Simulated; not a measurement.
# Yb2Pr2Sb4, PBE: a self-consistent calculation at fixed positions

Program: an electronic-structure code (development build), plane waves with its own PAW datasets. The cell is a known structure type with other elements put in, then strained and with its atoms displaced. It was generated, and needn't be a real material.

## Input

Lengths are in Å, energies in eV and positions fractional. Keys for the starting density, mixing and convergence are left out.

```yaml
crystal:
  lattice:
    - [4.530071, 0.077626, 0.000374]
    - [0.077626, 4.452687, -0.022601]
    - [0.000924, -0.05593, 11.198573]
  atoms:
    - { symbol: Yb, position: [0.753525, 0.183314, 0.020894] }
    - { symbol: Yb, position: [0.262982, 0.74313, 0.989185] }
    - { symbol: Pr, position: [0.156252, 0.307884, 0.759606] }
    - { symbol: Pr, position: [0.757503, 0.687944, 0.222496] }
    - { symbol: Sb, position: [0.227337, 0.246956, 0.322533] }
    - { symbol: Sb, position: [0.697724, 0.680201, 0.685195] }
    - { symbol: Sb, position: [0.699711, 0.195655, 0.482393] }
    - { symbol: Sb, position: [0.28259, 0.783285, 0.50556] }
kpoints:
  mp_grid: { grid: [4, 4, 2], shift: [0.0, 0.5, 0.0] }
magnetization:
  spin_polarized: false
scf:
  occupations: { method: fermi_dirac }
  lower_state_search: "off"
hamiltonian:
  pseudopotentials: { kind: paw }
  xc: pbe
basis:
  ecutwfc: 420
```

## Result

- Free energy: -67394.1893 eV per cell, -8424.2737 eV per atom (its zero depends on the PAW datasets)
- Energy extrapolated to zero smearing: -67393.6503 eV per cell
- Valence electrons: 134
- k-points at the start of the run: 16
- Spin: not polarised

Electrons near each atom are the smooth valence density's integral over a sphere (radii in Å: Yb 1.40, Pr 1.40, Sb 1.40). The spheres may overlap, only waves up to 11 Å⁻¹ are summed, and the values aren't ionic charges.

| Atom | Electrons |
|---|---|
| Yb 1 | 22.18 |
| Yb 2 | 22.15 |
| Pr 3 | 10.52 |
| Pr 4 | 10.50 |
| Sb 5 | 13.21 |
| Sb 6 | 13.28 |
| Sb 7 | 13.20 |
| Sb 8 | 13.21 |

Long-wave Fourier components of the smooth valence density, as its integral over the cell times exp(-iG·r), in electrons:

| h k l | d, Å | Re | Im |
|---|---|---|---|
| 0 0 1 | 11.198 | 8.41 | -2.09 |
| 0 0 2 | 5.599 | 30.4 | -2.14 |
| 1 0 0 | 4.528 | -3.94 | 0.71 |
| 0 1 0 | 4.450 | 2.35 | 0.95 |
| 1 0 1 | 4.199 | 6.02 | 1.54 |
| 1 0 -1 | 4.197 | 5.21 | 2.44 |
| 0 1 -1 | 4.150 | 11.5 | 8.84 |
| 0 1 1 | 4.122 | -7.52 | -2.80 |
| 0 0 3 | 3.733 | 29.9 | -7.96 |
| 1 0 2 | 3.522 | 13.2 | 0.86 |
| 1 0 -2 | 3.520 | -30.9 | -5.09 |
| 0 1 -2 | 3.501 | 5.80 | 0.40 |
| 0 1 2 | 3.467 | 32.5 | 5.17 |
| 1 1 0 | 3.230 | 20.9 | -3.61 |

This state isn't known to be the ground state.
